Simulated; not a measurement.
# Fe2C2O6, PBE +U: a self-consistent calculation at fixed positions

Program: an electronic-structure code (development build), plane waves with its own PAW datasets. The cell matches entry 9016154 of the Crystallography Open Database, at 1.040 times its volume per atom.

## Input

Lengths are in Å, energies in eV and positions fractional. Keys for the starting density, mixing and convergence are left out.

```yaml
crystal:
  lattice:
    - [2.20268458, 1.27172431, 4.23371035]
    - [-2.20268458, 1.27172431, 4.23371035]
    - [0.0, -2.54343848, 4.23371035]
  atoms:
    - { symbol: Fe, position: [0.0, 0.0, 0.0] }
    - { symbol: Fe, position: [0.5, 0.5, 0.5] }
    - { symbol: C, position: [0.25, 0.25, 0.25] }
    - { symbol: C, position: [0.75, 0.75, 0.75] }
    - { symbol: O, position: [0.5387, 0.9613, 0.25] }
    - { symbol: O, position: [0.25, 0.5387, 0.9613] }
    - { symbol: O, position: [0.9613, 0.25, 0.5387] }
    - { symbol: O, position: [0.4613, 0.0387, 0.75] }
    - { symbol: O, position: [0.75, 0.4613, 0.0387] }
    - { symbol: O, position: [0.0387, 0.75, 0.4613] }
kpoints:
  mp_grid: { grid: [5, 5, 5], shift: [0.0, 0.0, 0.0] }
magnetization:
  spin_polarized: true
scf:
  occupations: { method: methfessel_paxton, width: 0.079 }
hamiltonian:
  pseudopotentials: { kind: paw }
  xc: pbe
  hubbard:
    projectors: all-electron-ortho-atomic
    sites: [{ species: Fe, l: d, u_eff: 2.07 }]
total_charge: 2
basis:
  ecutwfc: 420
```

## Result

- Free energy: -12887.0457 eV per cell, -1288.7046 eV per atom (its zero depends on the PAW datasets)
- Energy extrapolated to zero smearing: -12887.0457 eV per cell
- Valence electrons: 74
- k-points at the start of the run: 63 (the crystal's symmetry wasn't imposed)
- Spin: collinear
- Total spin moment of the cell: about 0.0 μB

Electrons near each atom are the smooth valence density's integral over a sphere (radii in Å: Fe 1.40, C 1.06, O 0.95). The spheres may overlap, only waves up to 11 Å⁻¹ are summed, and the values aren't ionic charges. The spin moments are the program's own, from other spheres that don't overlap.

| Atom | Electrons | Spin moment, μB |
|---|---|---|
| Fe 1 | 16.57 | -3.78 |
| Fe 2 | 16.57 | 3.78 |
| C 3 | 6.04 | 0.00 |
| C 4 | 6.04 | 0.00 |
| O 5 | 6.06 | 0.00 |
| O 6 | 6.06 | 0.00 |
| O 7 | 6.06 | 0.00 |
| O 8 | 6.06 | 0.00 |
| O 9 | 6.06 | 0.00 |
| O 10 | 6.06 | 0.00 |

Long-wave Fourier components of the smooth valence density, as its integral over the cell times exp(-iG·r), in electrons:

| h k l | d, Å | Re | Im |
|---|---|---|---|
| 1 1 0 | 3.270 | 14.1 | 0.00 |
| 0 1 1 | 3.270 | 14.1 | 0.00 |
| 1 0 1 | 3.270 | 14.1 | 0.00 |
| 1 2 1 | 2.441 | 26.6 | 0.00 |
| 2 1 1 | 2.441 | 26.6 | 0.00 |
| 1 1 2 | 2.441 | 26.6 | 0.00 |
| 0 1 -1 | 2.203 | 11.3 | 0.00 |
| 1 0 -1 | 2.203 | 11.3 | 0.00 |
| 1 -1 0 | 2.203 | 11.3 | 0.00 |
| 2 2 2 | 2.117 | -4.60 | 0.00 |
| 1 2 0 | 1.954 | -14.3 | 0.00 |
| 2 1 0 | 1.954 | 14.3 | 0.00 |
| 0 2 1 | 1.954 | 14.3 | 0.00 |
| 2 0 1 | 1.954 | -14.3 | 0.00 |

This state isn't known to be the ground state.
